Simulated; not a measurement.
# N4F12, PBE: a self-consistent calculation at fixed positions

Program: an electronic-structure code (development build), plane waves with its own PAW datasets. The cell is a known structure type with other elements put in, at an estimated volume. It was generated, and needn't be a real material.

## Input

Lengths are in Å, energies in eV and positions fractional. Keys for the starting density, mixing and convergence are left out.

```yaml
crystal:
  lattice:
    - [5.63733, 0.0, 0.0]
    - [0.0, 6.051944, 0.0]
    - [0.0, 0.0, 3.854758]
  atoms:
    - { symbol: "N", position: [0.367, 0.25, 0.059] }
    - { symbol: "N", position: [0.133, 0.75, 0.559] }
    - { symbol: "N", position: [0.867, 0.25, 0.441] }
    - { symbol: "N", position: [0.633, 0.75, 0.941] }
    - { symbol: F, position: [0.525, 0.25, 0.584] }
    - { symbol: F, position: [0.975, 0.75, 0.084] }
    - { symbol: F, position: [0.025, 0.25, 0.916] }
    - { symbol: F, position: [0.475, 0.75, 0.416] }
    - { symbol: F, position: [0.166, 0.066, 0.377] }
    - { symbol: F, position: [0.334, 0.934, 0.877] }
    - { symbol: F, position: [0.666, 0.434, 0.123] }
    - { symbol: F, position: [0.834, 0.566, 0.623] }
    - { symbol: F, position: [0.834, 0.934, 0.623] }
    - { symbol: F, position: [0.666, 0.066, 0.123] }
    - { symbol: F, position: [0.334, 0.566, 0.877] }
    - { symbol: F, position: [0.166, 0.434, 0.377] }
kpoints:
  mp_grid: { grid: [3, 3, 5], shift: [0.5, 0.5, 0.5] }
magnetization:
  spin_polarized: false
scf:
  occupations: { method: fermi_dirac, width: 0.0235 }
  lower_state_search: "off"
hamiltonian:
  pseudopotentials: { kind: paw }
  xc: pbe
basis:
  ecutwfc: 420
```

## Result

- Free energy: -11183.6120 eV per cell, -698.9758 eV per atom (its zero depends on the PAW datasets)
- Energy extrapolated to zero smearing: -11183.6120 eV per cell
- Valence electrons: 104
- k-points at the start of the run: 12
- Spin: not polarised

Electrons near each atom are the smooth valence density's integral over a sphere (radii in Å: N 1.02, F 0.96). The spheres may overlap, only waves up to 11 Å⁻¹ are summed, and the values aren't ionic charges.

| Atom | Electrons |
|---|---|
| N 1 | 3.91 |
| N 2 | 3.91 |
| N 3 | 3.91 |
| N 4 | 3.91 |
| F 5 | 6.47 |
| F 6 | 6.47 |
| F 7 | 6.47 |
| F 8 | 6.47 |
| F 9 | 6.49 |
| F 10 | 6.49 |
| F 11 | 6.49 |
| F 12 | 6.49 |
| F 13 | 6.49 |
| F 14 | 6.49 |
| F 15 | 6.49 |
| F 16 | 6.49 |

Long-wave Fourier components of the smooth valence density, as its integral over the cell times exp(-iG·r), in electrons:

| h k l | d, Å | Re | Im |
|---|---|---|---|
| 0 1 1 | 3.251 | -5.69 | 0.00 |
| 0 1 -1 | 3.251 | 5.69 | 0.00 |
| 1 0 1 | 3.182 | -4.54 | 0.00 |
| 1 0 -1 | 3.182 | -4.54 | 0.00 |
| 0 2 0 | 3.026 | -4.05 | 0.00 |
| 2 0 0 | 2.819 | -1.67 | 0.00 |
| 1 1 1 | 2.816 | -0.03 | 0.00 |
| 1 1 -1 | 2.816 | -0.03 | 0.00 |
| 1 -1 1 | 2.816 | 0.03 | 0.00 |
| 1 -1 -1 | 2.816 | 0.03 | 0.00 |
| 2 1 0 | 2.555 | -9.67 | 0.00 |
| 2 -1 0 | 2.555 | 9.67 | 0.00 |
| 2 0 1 | 2.275 | -15.6 | 0.00 |
| 2 0 -1 | 2.275 | 15.6 | 0.00 |

This state isn't known to be the ground state.
